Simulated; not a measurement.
# Hf8Si8Pd8, r2SCAN: a self-consistent calculation at fixed positions

Program: an electronic-structure code (development build), plane waves with its own PAW datasets. The cell is a slab in vacuum. It was generated, and needn't be a real material.

## Input

Lengths are in Å, energies in eV and positions fractional. Keys for the starting density, mixing and convergence are left out.

```yaml
crystal:
  lattice:
    - [3.958941, 0.0, 0.0]
    - [-0.375401, -6.438189, 0.0]
    - [0.0, 0.0, 26.379643]
  atoms:
    - { symbol: Hf, position: [0.240634, 0.037077, 0.020591] }
    - { symbol: Hf, position: [0.183457, 0.10533, 0.302116] }
    - { symbol: Hf, position: [0.686069, 0.518992, 0.160968] }
    - { symbol: Hf, position: [0.644622, 0.585376, 0.43785] }
    - { symbol: Hf, position: [0.240345, 0.540809, 0.061959] }
    - { symbol: Hf, position: [0.195188, 0.615035, 0.33943] }
    - { symbol: Hf, position: [0.704728, 0.996196, 0.204364] }
    - { symbol: Hf, position: [0.653056, 0.087738, 0.477699] }
    - { symbol: Si, position: [0.230637, 0.78376, 0.150099] }
    - { symbol: Si, position: [0.123841, 0.871105, 0.425835] }
    - { symbol: Si, position: [0.750034, 0.742739, 0.008418] }
    - { symbol: Si, position: [0.703943, 0.816867, 0.288075] }
    - { symbol: Si, position: [0.234813, 0.318887, 0.214555] }
    - { symbol: Si, position: [0.147231, 0.413476, 0.4908] }
    - { symbol: Si, position: [0.772113, 0.257461, 0.07631] }
    - { symbol: Si, position: [0.656678, 0.33598, 0.355219] }
    - { symbol: Pd, position: [0.227736, 0.177915, 0.126095] }
    - { symbol: Pd, position: [0.157087, 0.248212, 0.408178] }
    - { symbol: Pd, position: [0.679688, 0.42435, 0.266325] }
    - { symbol: Pd, position: [0.650064, 0.494009, 0.541044] }
    - { symbol: Pd, position: [0.191995, 0.690115, 0.232321] }
    - { symbol: Pd, position: [0.1484, 0.780818, 0.515942] }
    - { symbol: Pd, position: [0.73086, 0.882796, 0.094168] }
    - { symbol: Pd, position: [0.666535, 0.942273, 0.372781] }
kpoints:
  mp_grid: { grid: [5, 3, 1], shift: [0.5, 0.0, 0.0] }
magnetization:
  spin_polarized: false
scf:
  occupations: { method: methfessel_paxton, width: 0.1146 }
  lower_state_search: "off"
hamiltonian:
  pseudopotentials: { kind: paw }
  xc: r2scan
basis:
  ecutwfc: 500
```

## Result

- Free energy: -186875.6097 eV per cell, -7786.4837 eV per atom (its zero depends on the PAW datasets)
- Energy extrapolated to zero smearing: -186875.6118 eV per cell
- Valence electrons: 384
- k-points at the start of the run: 8
- Spin: not polarised

Electrons near each atom are the smooth valence density's integral over a sphere (radii in Å: Hf 1.40, Si 1.40, Pd 1.40). The spheres may overlap, only waves up to 11 Å⁻¹ are summed, and the values aren't ionic charges.

| Atom | Electrons |
|---|---|
| Hf 1 | 23.81 |
| Hf 2 | 24.03 |
| Hf 3 | 24.13 |
| Hf 4 | 24.13 |
| Hf 5 | 23.98 |
| Hf 6 | 24.07 |
| Hf 7 | 24.04 |
| Hf 8 | 23.84 |
| Si 9 | 4.01 |
| Si 10 | 3.93 |
| Si 11 | 3.41 |
| Si 12 | 3.97 |
| Si 13 | 3.92 |
| Si 14 | 3.80 |
| Si 15 | 3.82 |
| Si 16 | 3.89 |
| Pd 17 | 17.68 |
| Pd 18 | 17.73 |
| Pd 19 | 17.73 |
| Pd 20 | 17.36 |
| Pd 21 | 17.80 |
| Pd 22 | 17.38 |
| Pd 23 | 17.67 |
| Pd 24 | 17.76 |

Long-wave Fourier components of the smooth valence density, as its integral over the cell times exp(-iG·r), in electrons:

| h k l | d, Å | Re | Im |
|---|---|---|---|
| 0 0 1 | 26.380 | -36.2 | -212 |
| 0 0 2 | 13.190 | 35.7 | -10.2 |
| 0 0 3 | 8.793 | -27.3 | -53.1 |
| 0 0 4 | 6.595 | 27.8 | -19.7 |
| 0 1 0 | 6.438 | 0.09 | 14.8 |
| 0 1 1 | 6.255 | 20.8 | -4.08 |
| 0 1 -1 | 6.255 | 13.0 | -1.95 |
| 0 1 2 | 5.786 | 12.1 | 13.0 |
| 0 1 -2 | 5.786 | -0.97 | -3.29 |
| 0 0 5 | 5.276 | -16.9 | -19.2 |
| 0 1 3 | 5.195 | 11.4 | -10.4 |
| 0 1 -3 | 5.195 | 19.9 | -0.73 |
| 0 1 4 | 4.607 | 24.3 | 11.7 |
| 0 1 -4 | 4.607 | 10.7 | -3.21 |

This state isn't known to be the ground state.
